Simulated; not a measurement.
# FeSi17C18, r2SCAN: a self-consistent calculation at fixed positions

Program: an electronic-structure code (development build), plane waves with its own PAW datasets. The cell is a crystal's, with a point defect. It was generated, and needn't be a real material.

## Input

Lengths are in Å, energies in eV and positions fractional. Keys for the starting density, mixing and convergence are left out.

```yaml
crystal:
  lattice:
    - [9.15133412, 0.0, 0.0]
    - [-4.57566706, 7.92528782, 0.0]
    - [0.0, 0.0, 4.9264682]
  atoms:
    - { symbol: Fe, position: [0.111111111, 0.888888889, 0.0], spin: 4.0 }
    - { symbol: Si, position: [0.111111111, 0.222222222, 0.0] }
    - { symbol: Si, position: [0.111111111, 0.555555556, 0.0] }
    - { symbol: Si, position: [0.444444444, 0.888888889, 0.0] }
    - { symbol: Si, position: [0.444444444, 0.222222222, 0.0] }
    - { symbol: Si, position: [0.444444444, 0.555555556, 0.0] }
    - { symbol: Si, position: [0.777777778, 0.888888889, 0.0] }
    - { symbol: Si, position: [0.777777778, 0.222222222, 0.0] }
    - { symbol: Si, position: [0.777777778, 0.555555556, 0.0] }
    - { symbol: Si, position: [0.222222222, 0.777777778, 0.5] }
    - { symbol: Si, position: [0.222222222, 0.111111111, 0.5] }
    - { symbol: Si, position: [0.222222222, 0.444444444, 0.5] }
    - { symbol: Si, position: [0.555555556, 0.777777778, 0.5] }
    - { symbol: Si, position: [0.555555556, 0.111111111, 0.5] }
    - { symbol: Si, position: [0.555555556, 0.444444444, 0.5] }
    - { symbol: Si, position: [0.888888889, 0.777777778, 0.5] }
    - { symbol: Si, position: [0.888888889, 0.111111111, 0.5] }
    - { symbol: Si, position: [0.888888889, 0.444444444, 0.5] }
    - { symbol: C, position: [0.111111111, 0.888888889, 0.379] }
    - { symbol: C, position: [0.111111111, 0.222222222, 0.379] }
    - { symbol: C, position: [0.111111111, 0.555555556, 0.379] }
    - { symbol: C, position: [0.444444444, 0.888888889, 0.379] }
    - { symbol: C, position: [0.444444444, 0.222222222, 0.379] }
    - { symbol: C, position: [0.444444444, 0.555555556, 0.379] }
    - { symbol: C, position: [0.777777778, 0.888888889, 0.379] }
    - { symbol: C, position: [0.777777778, 0.222222222, 0.379] }
    - { symbol: C, position: [0.777777778, 0.555555556, 0.379] }
    - { symbol: C, position: [0.222222222, 0.777777778, 0.879] }
    - { symbol: C, position: [0.222222222, 0.111111111, 0.879] }
    - { symbol: C, position: [0.222222222, 0.444444444, 0.879] }
    - { symbol: C, position: [0.555555556, 0.777777778, 0.879] }
    - { symbol: C, position: [0.555555556, 0.111111111, 0.879] }
    - { symbol: C, position: [0.555555556, 0.444444444, 0.879] }
    - { symbol: C, position: [0.888888889, 0.777777778, 0.879] }
    - { symbol: C, position: [0.888888889, 0.111111111, 0.879] }
    - { symbol: C, position: [0.888888889, 0.444444444, 0.879] }
kpoints:
  mp_grid: { grid: [3, 3, 4], shift: [0.0, 0.0, 0.5] }
magnetization:
  spin_polarized: true
scf:
  occupations: { method: fermi_dirac, width: 0.0539 }
hamiltonian:
  pseudopotentials: { kind: paw }
  xc: r2scan
basis:
  ecutwfc: 500
```

## Result

- Free energy: -19886.2407 eV per cell, -552.3956 eV per atom (its zero depends on the PAW datasets)
- Energy extrapolated to zero smearing: -19886.2407 eV per cell
- Valence electrons: 156
- k-points at the start of the run: 8
- Spin: collinear, with every site's spin moment under 0.01 μB

Electrons near each atom are the smooth valence density's integral over a sphere (radii in Å: Fe 1.40, Si 1.40, C 1.06). The spheres may overlap, only waves up to 11 Å⁻¹ are summed, and the values aren't ionic charges.

| Atom | Electrons |
|---|---|
| Fe 1 | 16.90 |
| Si 2 | 4.70 |
| Si 3 | 4.70 |
| Si 4 | 4.70 |
| Si 5 | 4.70 |
| Si 6 | 4.70 |
| Si 7 | 4.70 |
| Si 8 | 4.70 |
| Si 9 | 4.70 |
| Si 10 | 4.69 |
| Si 11 | 4.69 |
| Si 12 | 4.70 |
| Si 13 | 4.70 |
| Si 14 | 4.70 |
| Si 15 | 4.70 |
| Si 16 | 4.69 |
| Si 17 | 4.70 |
| Si 18 | 4.70 |
| C 19 | 4.32 |
| C 20 | 4.38 |
| C 21 | 4.38 |
| C 22 | 4.38 |
| C 23 | 4.38 |
| C 24 | 4.38 |
| C 25 | 4.38 |
| C 26 | 4.38 |
| C 27 | 4.38 |
| C 28 | 4.32 |
| C 29 | 4.32 |
| C 30 | 4.37 |
| C 31 | 4.37 |
| C 32 | 4.38 |
| C 33 | 4.37 |
| C 34 | 4.32 |
| C 35 | 4.38 |
| C 36 | 4.38 |

Long-wave Fourier components of the smooth valence density, as its integral over the cell times exp(-iG·r), in electrons:

| h k l | d, Å | Re | Im |
|---|---|---|---|
| 0 1 0 | 7.925 | 9.04 | 7.58 |
| 1 0 0 | 7.925 | 9.04 | -7.58 |
| 1 -1 0 | 7.925 | 2.04 | -11.6 |
| 0 0 1 | 4.926 | 11.4 | -0.04 |
| 1 1 0 | 4.576 | 11.3 | 0.00 |
| 1 -2 0 | 4.576 | -5.67 | -9.83 |
| 2 -1 0 | 4.576 | -5.67 | -9.83 |
| 0 1 1 | 4.184 | 8.61 | 7.21 |
| 0 1 -1 | 4.184 | 8.58 | 7.19 |
| 1 0 1 | 4.184 | 8.58 | -7.19 |
| 1 0 -1 | 4.184 | 8.61 | -7.21 |
| 1 -1 1 | 4.184 | 1.94 | -11.1 |
| 1 -1 -1 | 4.184 | 1.94 | -11.0 |
| 0 2 0 | 3.963 | 1.96 | 10.9 |

This state isn't known to be the ground state.
